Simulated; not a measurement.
# Mn2, PBEsol with spin-orbit coupling: a self-consistent calculation at fixed positions

Program: an electronic-structure code (development build), plane waves with its own PAW datasets. The cell is a known structure type with other elements put in, at an estimated volume. It was generated, and needn't be a real material.

## Input

Lengths are in Å, energies in eV and positions fractional. Keys for the starting density, mixing and convergence are left out.

```yaml
crystal:
  lattice:
    - [2.59375105, 0.0, 0.0]
    - [-1.29687552, 2.2462543, 0.0]
    - [0.0, 0.0, 4.20187669]
  atoms:
    - { symbol: Mn, position: [0.333333333, 0.666666667, 0.25], spin: 3.5, spin_axis: [-0.55604, 0.43331, -0.70927] }
    - { symbol: Mn, position: [0.666666667, 0.333333333, 0.75], spin: 3.5, spin_axis: [0.08856, -0.963, 0.25453] }
kpoints:
  mp_grid: { grid: [8, 8, 4], shift: [0.0, 0.0, 0.5] }
magnetization:
  noncollinear: true
  spin_orbit: true
scf:
  occupations: { method: fermi_dirac, width: 0.0282 }
hamiltonian:
  pseudopotentials: { kind: paw_fr }
  xc: pbesol
basis:
  ecutwfc: 420
```

## Result

The moments were held by a constraint that the input above leaves out: spin_locking {"lock_directions": true}.

- Free energy: -7737.3579 eV per cell, -3868.6789 eV per atom (its zero depends on the PAW datasets)
- Energy extrapolated to zero smearing: -7737.3535 eV per cell
- Valence electrons: 30
- k-points at the start of the run: 256
- Spin: spinor wavefunctions
- Total spin moment of the cell: about (-0.6, -0.7, -0.6) μB

Electrons near each atom are the smooth valence density's integral over a sphere (radii in Å: Mn 1.40). The spheres may overlap, only waves up to 11 Å⁻¹ are summed, and the values aren't ionic charges. The spin moments are the program's own, under a smooth weight round each atom that overlaps its neighbours', so an atom can show some of a neighbour's spin and they needn't add up to the total.

| Atom | Electrons | Spin moment (x, y, z), μB |
|---|---|---|
| Mn 1 | 14.82 | -0.64, 0.48, -0.81 |
| Mn 2 | 14.82 | 0.09, -1.10, 0.28 |

Long-wave Fourier components of the smooth valence density, as its integral over the cell times exp(-iG·r), in electrons:

| h k l | d, Å | Re | Im |
|---|---|---|---|
| 1 0 0 | 2.246 | -8.31 | 0.00 |
| 0 1 0 | 2.246 | -8.31 | 0.00 |
| 1 -1 0 | 2.246 | -8.31 | 0.00 |
| 0 0 2 | 2.101 | -15.6 | 0.00 |
| 1 0 1 | 1.981 | -12.7 | 0.00 |
| 1 0 -1 | 1.981 | 12.7 | 0.00 |
| 0 1 1 | 1.981 | 12.7 | 0.00 |
| 0 1 -1 | 1.981 | -12.7 | 0.00 |
| 1 -1 1 | 1.981 | 12.7 | 0.00 |
| 1 -1 -1 | 1.981 | -12.7 | 0.00 |
| 1 0 2 | 1.534 | 5.36 | 0.00 |
| 1 0 -2 | 1.534 | 5.36 | 0.00 |
| 0 1 2 | 1.534 | 5.36 | 0.00 |
| 0 1 -2 | 1.534 | 5.36 | 0.00 |
